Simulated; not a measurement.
# TlMo3, r2SCAN +U: a self-consistent calculation at fixed positions

Program: an electronic-structure code (development build), plane waves with its own PAW datasets. The cell is a known structure type with other elements put in, at an estimated volume. It was generated, and needn't be a real material.

## Input

Lengths are in Å, energies in eV and positions fractional. Keys for the starting density, mixing and convergence are left out.

```yaml
crystal:
  lattice:
    - [4.38496344, 0.0, 0.0]
    - [0.0, 4.38496344, 0.0]
    - [0.0, 0.0, 4.38496344]
  atoms:
    - { symbol: Tl, position: [0.0, 0.0, 0.0] }
    - { symbol: Mo, position: [0.0, 0.5, 0.5] }
    - { symbol: Mo, position: [0.5, 0.0, 0.5] }
    - { symbol: Mo, position: [0.5, 0.5, 0.0] }
kpoints:
  mp_grid: { grid: [4, 4, 4], shift: [0.5, 0.5, 0.5] }
magnetization:
  spin_polarized: false
scf:
  occupations: { method: cold, width: 0.0229 }
  lower_state_search: "off"
hamiltonian:
  pseudopotentials: { kind: paw }
  xc: r2scan
  hubbard:
    projectors: all-electron-ortho-atomic
    sites: [{ species: Mo, l: d, u_eff: 3.51 }]
basis:
  ecutwfc: 500
```

## Result

- Free energy: -26345.5987 eV per cell, -6586.3997 eV per atom (its zero depends on the PAW datasets)
- Energy extrapolated to zero smearing: -26345.5987 eV per cell
- Valence electrons: 55
- k-points at the start of the run: 4
- Spin: not polarised

Electrons near each atom are the smooth valence density's integral over a sphere (radii in Å: Tl 1.40, Mo 1.40). The spheres may overlap, only waves up to 11 Å⁻¹ are summed, and the values aren't ionic charges.

| Atom | Electrons |
|---|---|
| Tl 1 | 11.46 |
| Mo 2 | 12.23 |
| Mo 3 | 12.23 |
| Mo 4 | 12.23 |

Eigenvalues of the Hubbard occupation matrices (for one spin):

- Mo 2 4d: 0.26 0.27 0.66 0.68 0.68
- Mo 3 4d: 0.26 0.27 0.66 0.68 0.68
- Mo 4 4d: 0.26 0.27 0.66 0.68 0.68

Long-wave Fourier components of the smooth valence density, as its integral over the cell times exp(-iG·r), in electrons:

| h k l | d, Å | Re | Im |
|---|---|---|---|
| 0 0 1 | 4.385 | -0.95 | 0.00 |
| 0 1 0 | 4.385 | -0.95 | 0.00 |
| 1 0 0 | 4.385 | -0.95 | 0.00 |
| 0 1 1 | 3.101 | -0.69 | 0.00 |
| 0 1 -1 | 3.101 | -0.69 | 0.00 |
| 1 0 1 | 3.101 | -0.69 | 0.00 |
| 1 0 -1 | 3.101 | -0.69 | 0.00 |
| 1 1 0 | 3.101 | -0.69 | 0.00 |
| 1 -1 0 | 3.101 | -0.69 | 0.00 |
| 1 1 1 | 2.532 | 24.2 | 0.00 |
| 1 1 -1 | 2.532 | 24.2 | 0.00 |
| 1 -1 1 | 2.532 | 24.2 | 0.00 |
| 1 -1 -1 | 2.532 | 24.2 | 0.00 |
| 0 0 2 | 2.192 | 19.6 | 0.00 |

This state isn't known to be the ground state.
